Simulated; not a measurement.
# S4GeHgCu2, revPBE: a self-consistent calculation at fixed positions

Program: an electronic-structure code (development build), plane waves with its own PAW datasets. The cell is strained, with displaced atoms. It was generated, and needn't be a real material.

## Input

Lengths are in Å, energies in eV and positions fractional. Keys for the starting density, mixing and convergence are left out.

```yaml
crystal:
  lattice:
    - [-0.055724, 5.390061, -0.067455]
    - [5.30144, -0.055724, -0.02109]
    - [2.643117, 2.731966, -5.12771]
  atoms:
    - { symbol: S, position: [0.422986, 0.407495, 0.71369] }
    - { symbol: S, position: [0.580066, 0.095795, 0.283199] }
    - { symbol: S, position: [0.848076, 0.83732, 0.76007] }
    - { symbol: S, position: [0.144723, 0.59945, 0.265969] }
    - { symbol: Ge, position: [0.5021, 0.524197, 0.972865] }
    - { symbol: Hg, position: [0.997247, 0.986034, 0.000192] }
    - { symbol: Cu, position: [0.718449, 0.252371, 0.51994] }
    - { symbol: Cu, position: [0.233128, 0.750598, 0.542291] }
kpoints:
  mp_grid: { grid: [4, 4, 4], shift: [0.5, 0.5, 0.0] }
magnetization:
  spin_polarized: false
scf:
  occupations: { method: methfessel_paxton, width: 0.0427 }
  lower_state_search: "off"
hamiltonian:
  pseudopotentials: { kind: paw }
  xc: revpbe
basis:
  ecutwfc: 420
```

## Result

- Free energy: -34998.7829 eV per cell, -4374.8479 eV per atom (its zero depends on the PAW datasets)
- Energy extrapolated to zero smearing: -34998.7829 eV per cell
- Valence electrons: 96
- k-points at the start of the run: 32
- Spin: not polarised

Electrons near each atom are the smooth valence density's integral over a sphere (radii in Å: S 1.32, Ge 1.40, Hg 1.40, Cu 1.40). The spheres may overlap, only waves up to 11 Å⁻¹ are summed, and the values aren't ionic charges.

| Atom | Electrons |
|---|---|
| S 1 | 5.84 |
| S 2 | 5.59 |
| S 3 | 5.91 |
| S 4 | 5.52 |
| Ge 5 | 13.62 |
| Hg 6 | 18.78 |
| Cu 7 | 19.03 |
| Cu 8 | 19.20 |

Long-wave Fourier components of the smooth valence density, as its integral over the cell times exp(-iG·r), in electrons:

| h k l | d, Å | Re | Im |
|---|---|---|---|
| 0 0 1 | 5.082 | -7.21 | 8.54 |
| 1 0 1 | 4.811 | 7.32 | -1.31 |
| 0 1 1 | 4.716 | 1.71 | 1.36 |
| 1 0 0 | 4.711 | 0.56 | 0.40 |
| 0 1 0 | 4.684 | 3.17 | 4.53 |
| 1 -1 0 | 3.819 | -6.06 | -4.63 |
| 1 1 1 | 3.740 | -6.18 | 3.67 |
| 1 -1 1 | 3.071 | 52.5 | 11.8 |
| 1 1 2 | 3.046 | 50.4 | -14.8 |
| 1 -1 -1 | 3.036 | 49.1 | -1.36 |
| 1 1 0 | 2.979 | 49.4 | 13.4 |
| 1 0 2 | 2.901 | -1.73 | -1.17 |
| 0 1 2 | 2.866 | 6.48 | -1.74 |
| 0 1 -1 | 2.844 | 6.21 | 5.71 |

This state isn't known to be the ground state.
